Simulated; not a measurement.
# CuO2H2, r2SCAN0: a self-consistent calculation at fixed positions

Program: an electronic-structure code (development build), plane waves with its own PAW datasets. The cell is a known structure type with other elements put in, at an estimated volume. It was generated, and needn't be a real material.

## Input

Lengths are in Å, energies in eV and positions fractional. Keys for the starting density, mixing and convergence are left out.

```yaml
crystal:
  lattice:
    - [1.640836, 2.842008, 0.0]
    - [-1.640836, 2.842008, 0.0]
    - [0.0, 0.0, 4.523658]
  atoms:
    - { symbol: Cu, position: [0.0, 0.0, 0.0], spin: 1.0 }
    - { symbol: O, position: [0.3333, 0.3334, 0.226], spin: 0.0 }
    - { symbol: O, position: [0.6667, 0.6666, 0.774], spin: 0.0 }
    - { symbol: H, position: [0.3333, 0.3334, 0.446], spin: 0.0 }
    - { symbol: H, position: [0.6667, 0.6666, 0.554], spin: 0.0 }
kpoints:
  mp_grid: { grid: [6, 6, 4], shift: [0, 0, 0] }
magnetization:
  spin_polarized: true
scf:
  occupations: { method: fermi_dirac }
hamiltonian:
  pseudopotentials: { kind: paw }
  xc: r2scan0
basis:
  ecutwfc: 500
```

## Result

- Free energy: -7796.4682 eV per cell, -1559.2936 eV per atom (its zero depends on the PAW datasets)
- Energy extrapolated to zero smearing: -7796.4682 eV per cell
- Valence electrons: 33
- k-points at the start of the run: 47
- Spin: collinear
- Total spin moment of the cell: about 1.0 μB

Electrons near each atom are the smooth valence density's integral over a sphere (radii in Å: Cu 1.40, O 0.95, H 0.66). The spheres may overlap, only waves up to 11 Å⁻¹ are summed, and the values aren't ionic charges. The spin moments are the program's own, from other spheres that don't overlap.

| Atom | Electrons | Spin moment, μB |
|---|---|---|
| Cu 1 | 18.24 | 0.86 |
| O 2 | 5.86 | 0.04 |
| O 3 | 5.86 | 0.04 |
| H 4 | 0.98 | 0.00 |
| H 5 | 0.98 | 0.00 |

Long-wave Fourier components of the smooth valence density, as the integral over the cell of the density times exp(-iG·r), in electrons:

| h k l | d, Å | Re | Im |
|---|---|---|---|
| 0 0 1 | 4.524 | 16.8 | 0.00 |
| 0 1 0 | 2.842 | 9.22 | 0.00 |
| 1 1 0 | 2.842 | 9.21 | 0.00 |
| 1 0 0 | 2.842 | 9.21 | 0.00 |
| 0 1 1 | 2.406 | 5.92 | 0.00 |
| 0 1 -1 | 2.406 | 19.6 | 0.00 |
| 1 0 1 | 2.406 | 5.97 | 0.00 |
| 1 0 -1 | 2.406 | 19.4 | 0.00 |
| 1 1 1 | 2.406 | 19.4 | 0.00 |
| 1 1 -1 | 2.406 | 5.97 | 0.00 |
| 0 0 2 | 2.262 | 6.05 | 0.00 |
| 0 1 2 | 1.770 | 11.5 | 0.00 |
| 0 1 -2 | 1.770 | 13.6 | 0.00 |
| 1 0 2 | 1.770 | 11.6 | 0.00 |

This state isn't known to be the ground state.
